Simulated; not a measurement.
# O8B4Ni2, r2SCAN: a self-consistent calculation at fixed positions

Program: an electronic-structure code (development build), plane waves with its own PAW datasets. The cell is strained, with displaced atoms. It was generated, and needn't be a real material.

## Input

Lengths are in Å, energies in eV and positions fractional. Keys for the starting density, mixing and convergence are left out.

```yaml
crystal:
  lattice:
    - [4.607003, 2.769845, 0.021338]
    - [4.588885, -2.739513, 0.0004]
    - [1.373113, -0.011379, -4.198446]
  atoms:
    - { symbol: O, position: [0.481442, 0.794679, 0.033057] }
    - { symbol: O, position: [0.225038, 0.492521, 0.517143] }
    - { symbol: O, position: [0.52432, 0.19834, 0.960912] }
    - { symbol: O, position: [0.769846, 0.502429, 0.530244] }
    - { symbol: B, position: [0.913027, 0.709769, 0.383265] }
    - { symbol: B, position: [0.300982, 0.065811, 0.138648] }
    - { symbol: B, position: [0.061017, 0.309623, 0.645829] }
    - { symbol: B, position: [0.689015, 0.914961, 0.866386] }
    - { symbol: Ni, position: [0.35411, 0.661123, 0.74596] }
    - { symbol: Ni, position: [0.646654, 0.334829, 0.270743] }
    - { symbol: O, position: [0.953903, 0.778783, 0.008999] }
    - { symbol: O, position: [0.24754, 0.066052, 0.483881] }
    - { symbol: O, position: [0.058087, 0.225494, 0.970953] }
    - { symbol: O, position: [0.782383, 0.941425, 0.540022] }
kpoints:
  mp_grid: { grid: [4, 4, 4], shift: [0.5, 0.5, 0.5] }
magnetization:
  spin_polarized: false
scf:
  occupations: { method: fermi_dirac }
  lower_state_search: "off"
hamiltonian:
  pseudopotentials: { kind: paw }
  xc: r2scan
basis:
  ecutwfc: 500
```

## Result

- Free energy: -16870.0292 eV per cell, -1205.0021 eV per atom (its zero depends on the PAW datasets)
- Energy extrapolated to zero smearing: -16869.8696 eV per cell
- Valence electrons: 96
- k-points at the start of the run: 32
- Spin: not polarised

Electrons near each atom are the smooth valence density's integral over a sphere (radii in Å: O 0.95, B 1.15, Ni 1.38). The spheres may overlap, only waves up to 11 Å⁻¹ are summed, and the values aren't ionic charges.

| Atom | Electrons |
|---|---|
| O 1 | 6.03 |
| O 2 | 5.89 |
| O 3 | 5.95 |
| O 4 | 5.93 |
| B 5 | 4.48 |
| B 6 | 4.93 |
| B 7 | 5.12 |
| B 8 | 5.39 |
| Ni 9 | 17.87 |
| Ni 10 | 17.62 |
| O 11 | 5.92 |
| O 12 | 6.01 |
| O 13 | 6.07 |
| O 14 | 6.14 |

Long-wave Fourier components of the smooth valence density, as its integral over the cell times exp(-iG·r), in electrons:

| h k l | d, Å | Re | Im |
|---|---|---|---|
| 1 0 0 | 4.680 | -14.7 | -0.02 |
| 0 1 0 | 4.644 | -9.80 | -0.36 |
| 1 1 0 | 4.373 | 17.3 | 0.45 |
| 0 0 1 | 4.202 | -2.39 | 3.47 |
| 1 1 1 | 3.643 | -0.29 | -1.00 |
| 0 1 1 | 3.418 | -12.4 | 0.57 |
| 1 0 1 | 3.407 | 16.1 | -0.37 |
| 1 0 -1 | 2.906 | -21.4 | -1.95 |
| 0 1 -1 | 2.881 | 26.8 | 2.58 |
| 1 -1 0 | 2.755 | -5.31 | -0.03 |
| 1 1 -1 | 2.649 | -1.75 | 0.01 |
| 2 1 0 | 2.586 | -23.2 | 1.96 |
| 1 2 0 | 2.568 | -17.3 | 1.04 |
| 2 1 1 | 2.528 | 20.9 | -2.21 |

This state isn't known to be the ground state.
